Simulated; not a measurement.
# Rh3BLu, a composed functional: a self-consistent calculation at fixed positions

Program: an electronic-structure code (development build), plane waves with its own PAW datasets. The cell matches entry 1511230 of the Crystallography Open Database, at 1.012 times its volume per atom.

## Input

Lengths are in Å, energies in eV and positions fractional. Keys for the starting density, mixing and convergence are left out.

```yaml
crystal:
  lattice:
    - [4.153402, 0.0, 0.0]
    - [0.0, 4.153402, 0.0]
    - [0.0, 0.0, 4.153402]
  atoms:
    - { symbol: Rh, position: [0.0, 0.5, 0.5] }
    - { symbol: Rh, position: [0.5, 0.0, 0.5] }
    - { symbol: Rh, position: [0.5, 0.5, 0.0] }
    - { symbol: B, position: [0.5, 0.5, 0.5] }
    - { symbol: Lu, position: [0.0, 0.0, 0.0] }
kpoints:
  mp_grid: { grid: [3, 3, 3], shift: [0, 0, 0] }
magnetization:
  spin_polarized: false
scf:
  occupations: { method: fermi_dirac }
hamiltonian:
  pseudopotentials: { kind: paw }
  xc:
    exchange: pbe
    correlation: pbe
    exx: { coeff: 0.259, omega: 0.233 }
basis:
  ecutwfc: 420
```

## Result

The hybrid ran on the mesh above. Its free energy and density were then corrected to a 4×4×4 mesh, by adding the change that a PBE run showed between the two meshes.

- Free energy: -34107.5634 eV per cell, -6821.5127 eV per atom (its zero depends on the PAW datasets)
- Valence electrons: 79
- k-points at the start of the run: 4
- Spin: not polarised

Electrons near each atom are the smooth valence density's integral over a sphere (radii in Å: Rh 1.40, B 1.15, Lu 1.40). The spheres may overlap, only waves up to 11 Å⁻¹ are summed, and the values aren't ionic charges.

| Atom | Electrons |
|---|---|
| Rh 1 | 16.56 |
| Rh 2 | 16.56 |
| Rh 3 | 16.56 |
| B 4 | 3.47 |
| Lu 5 | 22.90 |

Long-wave Fourier components of the smooth valence density, as its integral over the cell times exp(-iG·r), in electrons:

| h k l | d, Å | Re | Im |
|---|---|---|---|
| 0 0 1 | 4.153 | 4.86 | 0.00 |
| 0 1 0 | 4.153 | 4.86 | 0.00 |
| 1 0 0 | 4.153 | 4.86 | 0.00 |
| 0 1 1 | 2.937 | 7.67 | 0.00 |
| 0 1 -1 | 2.937 | 7.67 | 0.00 |
| 1 0 1 | 2.937 | 7.67 | 0.00 |
| 1 0 -1 | 2.937 | 7.67 | 0.00 |
| 1 1 0 | 2.937 | 7.67 | 0.00 |
| 1 -1 0 | 2.937 | 7.67 | 0.00 |
| 1 1 1 | 2.398 | 39.5 | 0.00 |
| 1 1 -1 | 2.398 | 39.5 | 0.00 |
| 1 -1 1 | 2.398 | 39.5 | 0.00 |
| 1 -1 -1 | 2.398 | 39.5 | 0.00 |
| 0 0 2 | 2.077 | 34.7 | 0.00 |

This state isn't known to be the ground state.
